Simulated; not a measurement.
# F8Cs2As2, r2SCAN: a self-consistent calculation at fixed positions

Program: an electronic-structure code (development build), plane waves with its own PAW datasets. The cell is a slab in vacuum. It was generated, and needn't be a real material.

## Input

Lengths are in Å, energies in eV and positions fractional. Keys for the starting density, mixing and convergence are left out.

```yaml
crystal:
  lattice:
    - [8.452574, 0.0, 0.0]
    - [0.033453, -4.819608, 0.0]
    - [0.0, 0.0, 21.97507557]
  atoms:
    - { symbol: F, position: [0.65874, 0.970254, 0.41576201] }
    - { symbol: F, position: [0.283169, 0.462957, 0.38680186] }
    - { symbol: Cs, position: [0.591475, 0.794219, 0.57128151] }
    - { symbol: Cs, position: [0.084519, 0.273407, 0.51100944] }
    - { symbol: F, position: [0.818827, 0.339048, 0.39809941] }
    - { symbol: F, position: [0.094303, 0.901558, 0.40041885] }
    - { symbol: As, position: [0.6408, 0.306426, 0.41900496] }
    - { symbol: As, position: [0.276299, 0.823754, 0.38868038] }
    - { symbol: F, position: [0.700352, 0.320214, 0.49516664] }
    - { symbol: F, position: [0.935789, 0.832896, 0.59024214] }
    - { symbol: F, position: [0.357355, 0.270727, 0.61319815] }
    - { symbol: F, position: [0.316086, 0.793491, 0.47981582] }
kpoints:
  mp_grid: { grid: [2, 4, 1], shift: [0.0, 0.0, 0.0] }
magnetization:
  spin_polarized: false
scf:
  occupations: { method: fermi_dirac }
  lower_state_search: "off"
hamiltonian:
  pseudopotentials: { kind: paw }
  xc: r2scan
efield:
  axis: 3
  dipole_correction: true
  amplitude: 0.197
basis:
  ecutwfc: 500
```

## Result

- Free energy: -27579.8680 eV per cell, -2298.3223 eV per atom (its zero depends on the PAW datasets)
- Energy extrapolated to zero smearing: -27579.7414 eV per cell
- Valence electrons: 104
- k-points at the start of the run: 6
- Spin: not polarised

Electrons near each atom are the smooth valence density's integral over a sphere (radii in Å: F 0.96, Cs 1.40, As 1.40). The spheres may overlap, only waves up to 11 Å⁻¹ are summed, and the values aren't ionic charges.

| Atom | Electrons |
|---|---|
| F 1 | 6.87 |
| F 2 | 6.77 |
| Cs 3 | 6.67 |
| Cs 4 | 6.67 |
| F 5 | 6.92 |
| F 6 | 6.88 |
| As 7 | 16.60 |
| As 8 | 15.49 |
| F 9 | 6.77 |
| F 10 | 6.61 |
| F 11 | 6.57 |
| F 12 | 6.65 |

Long-wave Fourier components of the smooth valence density, as the integral over the cell of the density times exp(-iG·r), in electrons:

| h k l | d, Å | Re | Im |
|---|---|---|---|
| 0 0 1 | 21.975 | -88.5 | -21.2 |
| 0 0 2 | 10.988 | 49.0 | 33.5 |
| 1 0 0 | 8.452 | -10.2 | -3.95 |
| 1 0 1 | 7.889 | 5.10 | 3.46 |
| 1 0 -1 | 7.889 | 12.1 | -1.21 |
| 0 0 3 | 7.325 | -2.69 | -32.3 |
| 1 0 2 | 6.699 | -0.43 | 0.55 |
| 1 0 -2 | 6.699 | -8.87 | 9.84 |
| 1 0 3 | 5.536 | -1.27 | -3.35 |
| 1 0 -3 | 5.536 | 1.47 | -16.7 |
| 0 0 4 | 5.494 | -32.0 | 19.7 |
| 0 1 0 | 4.820 | 5.28 | -3.00 |
| 0 1 1 | 4.708 | -4.44 | 3.48 |
| 0 1 -1 | 4.708 | -4.26 | 3.30 |

This state isn't known to be the ground state.
